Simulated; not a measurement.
# F6VHf, r2SCAN +U: a self-consistent calculation at fixed positions

Program: an electronic-structure code (development build), plane waves with its own PAW datasets. The cell is a slab in vacuum. It was generated, and needn't be a real material.

## Input

Lengths are in Å, energies in eV and positions fractional. Keys for the starting density, mixing and convergence are left out.

```yaml
crystal:
  lattice:
    - [5.532843, 0.0, 0.0]
    - [-2.55041, 4.92229, 0.0]
    - [0.0, 0.0, 20.46278094]
  atoms:
    - { symbol: F, position: [0.035429, 0.405714, 0.52924956] }
    - { symbol: F, position: [0.722487, 0.812973, 0.41538831] }
    - { symbol: F, position: [0.032035, 0.997434, 0.53432882] }
    - { symbol: F, position: [0.717342, 0.292242, 0.41923882] }
    - { symbol: F, position: [0.215544, 0.285667, 0.42057524] }
    - { symbol: F, position: [0.537627, 0.966538, 0.53182447] }
    - { symbol: V, position: [0.20107, 0.804859, 0.58461169] }
    - { symbol: Hf, position: [0.866908, 0.115736, 0.47274383] }
kpoints:
  mp_grid: { grid: [4, 4, 1], shift: [0.0, 0.0, 0.0] }
magnetization:
  spin_polarized: false
scf:
  occupations: { method: fermi_dirac }
  lower_state_search: "off"
hamiltonian:
  pseudopotentials: { kind: paw }
  xc: r2scan
  hubbard:
    projectors: all-electron-ortho-atomic
    sites: [{ species: V, l: d, u_eff: 1.27 }]
efield:
  axis: 3
  dipole_correction: true
  amplitude: -0.179
basis:
  ecutwfc: 500
```

## Result

- Free energy: -23509.4593 eV per cell, -2938.6824 eV per atom (its zero depends on the PAW datasets)
- Energy extrapolated to zero smearing: -23509.3492 eV per cell
- Valence electrons: 81
- k-points at the start of the run: 10
- Spin: not polarised

Electrons near each atom are the smooth valence density's integral over a sphere (radii in Å: F 0.96, V 1.40, Hf 1.40). The spheres may overlap, only waves up to 11 Å⁻¹ are summed, and the values aren't ionic charges.

| Atom | Electrons |
|---|---|
| F 1 | 6.85 |
| F 2 | 6.74 |
| F 3 | 6.88 |
| F 4 | 6.74 |
| F 5 | 6.66 |
| F 6 | 6.79 |
| V 7 | 11.79 |
| Hf 8 | 25.33 |

Eigenvalues of the Hubbard occupation matrices (for one spin):

- V 7 3d: 0.04 0.06 0.10 0.63 0.90

Long-wave Fourier components of the smooth valence density, as its integral over the cell times exp(-iG·r), in electrons:

| h k l | d, Å | Re | Im |
|---|---|---|---|
| 0 0 1 | 20.463 | -75.0 | -4.28 |
| 0 0 2 | 10.231 | 59.0 | 7.62 |
| 0 0 3 | 6.821 | -37.4 | -9.11 |
| 0 0 4 | 5.116 | 16.0 | 8.24 |
| 0 1 0 | 4.922 | 26.5 | -13.3 |
| 1 0 0 | 4.913 | 22.8 | 11.1 |
| 0 1 1 | 4.786 | -35.4 | 14.7 |
| 0 1 -1 | 4.786 | -15.4 | 12.5 |
| 1 0 1 | 4.777 | -10.8 | -10.4 |
| 1 0 -1 | 4.777 | -33.4 | -12.3 |
| 1 -1 0 | 4.732 | -6.57 | 24.4 |
| 1 -1 1 | 4.610 | 13.3 | -31.8 |
| 1 -1 -1 | 4.610 | -1.23 | -16.6 |
| 0 1 2 | 4.436 | 39.8 | -15.8 |

This state isn't known to be the ground state.
